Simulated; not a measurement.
# Ni5Th, a composed functional: a self-consistent calculation at fixed positions

Program: an electronic-structure code (development build), plane waves with its own PAW datasets. The cell matches entry 2311003 of the Crystallography Open Database, at 1.009 times its volume per atom.

## Input

Lengths are in Å, energies in eV and positions fractional. Keys for the starting density, mixing and convergence are left out.

```yaml
crystal:
  lattice:
    - [4.98419823, 0.0, 0.0]
    - [-2.49209912, 4.31644604, 0.0]
    - [0.0, 0.0, 4.02145572]
  atoms:
    - { symbol: Ni, position: [0.3333, 0.6667, 0.0], spin: 2.0 }
    - { symbol: Ni, position: [0.6666, 0.3333, 0.0], spin: 2.0 }
    - { symbol: Th, position: [0.0, 0.0, 0.0], spin: 0.0 }
    - { symbol: Ni, position: [0.5, 0.0, 0.5], spin: 2.0 }
    - { symbol: Ni, position: [0.5, 0.5, 0.5], spin: 2.0 }
    - { symbol: Ni, position: [0.0, 0.5, 0.5], spin: 2.0 }
kpoints:
  mp_grid: { grid: [4, 4, 5], shift: [0, 0, 0] }
magnetization:
  spin_polarized: true
scf:
  occupations: { method: methfessel_paxton, width: 0.298 }
hamiltonian:
  pseudopotentials: { kind: paw }
  xc:
    exchange: pbe
    correlation: pbe
    exx: { coeff: 0.417, omega: 0.34 }
basis:
  ecutwfc: 420
```

## Result

- Free energy: -42423.6794 eV per cell, -7070.6132 eV per atom (its zero depends on the PAW datasets)
- Energy extrapolated to zero smearing: -42423.6781 eV per cell
- Valence electrons: 102
- k-points at the start of the run: 21
- Spin: collinear
- Total spin moment of the cell: about 3.2 μB

Electrons near each atom are the smooth valence density's integral over a sphere (radii in Å: Ni 1.38, Th 1.40). The spheres may overlap, only waves up to 11 Å⁻¹ are summed, and the values aren't ionic charges. The spin moments are the program's own, from other spheres that don't overlap.

| Atom | Electrons | Spin moment, μB |
|---|---|---|
| Ni 1 | 17.96 | 0.87 |
| Ni 2 | 17.96 | 0.87 |
| Th 3 | 8.49 | -0.25 |
| Ni 4 | 17.92 | 0.89 |
| Ni 5 | 17.92 | 0.89 |
| Ni 6 | 17.92 | 0.89 |

Long-wave Fourier components of the smooth valence density, as its integral over the cell times exp(-iG·r), in electrons:

| h k l | d, Å | Re | Im |
|---|---|---|---|
| 0 1 0 | 4.316 | -24.6 | 0.00 |
| 1 0 0 | 4.316 | -24.6 | 0.00 |
| 1 -1 0 | 4.316 | -24.6 | 0.00 |
| 0 0 1 | 4.021 | -9.15 | 0.00 |
| 0 1 1 | 2.942 | 3.59 | 0.00 |
| 0 1 -1 | 2.942 | 3.59 | 0.00 |
| 1 0 1 | 2.942 | 3.58 | 0.00 |
| 1 0 -1 | 2.942 | 3.58 | 0.00 |
| 1 -1 1 | 2.942 | 3.58 | 0.00 |
| 1 -1 -1 | 2.942 | 3.58 | 0.00 |
| 1 1 0 | 2.492 | 14.5 | 0.01 |
| 1 -2 0 | 2.492 | 14.5 | 0.01 |
| 2 -1 0 | 2.492 | 14.5 | 0.02 |
| 0 2 0 | 2.158 | 23.6 | 0.00 |

This state isn't known to be the ground state.
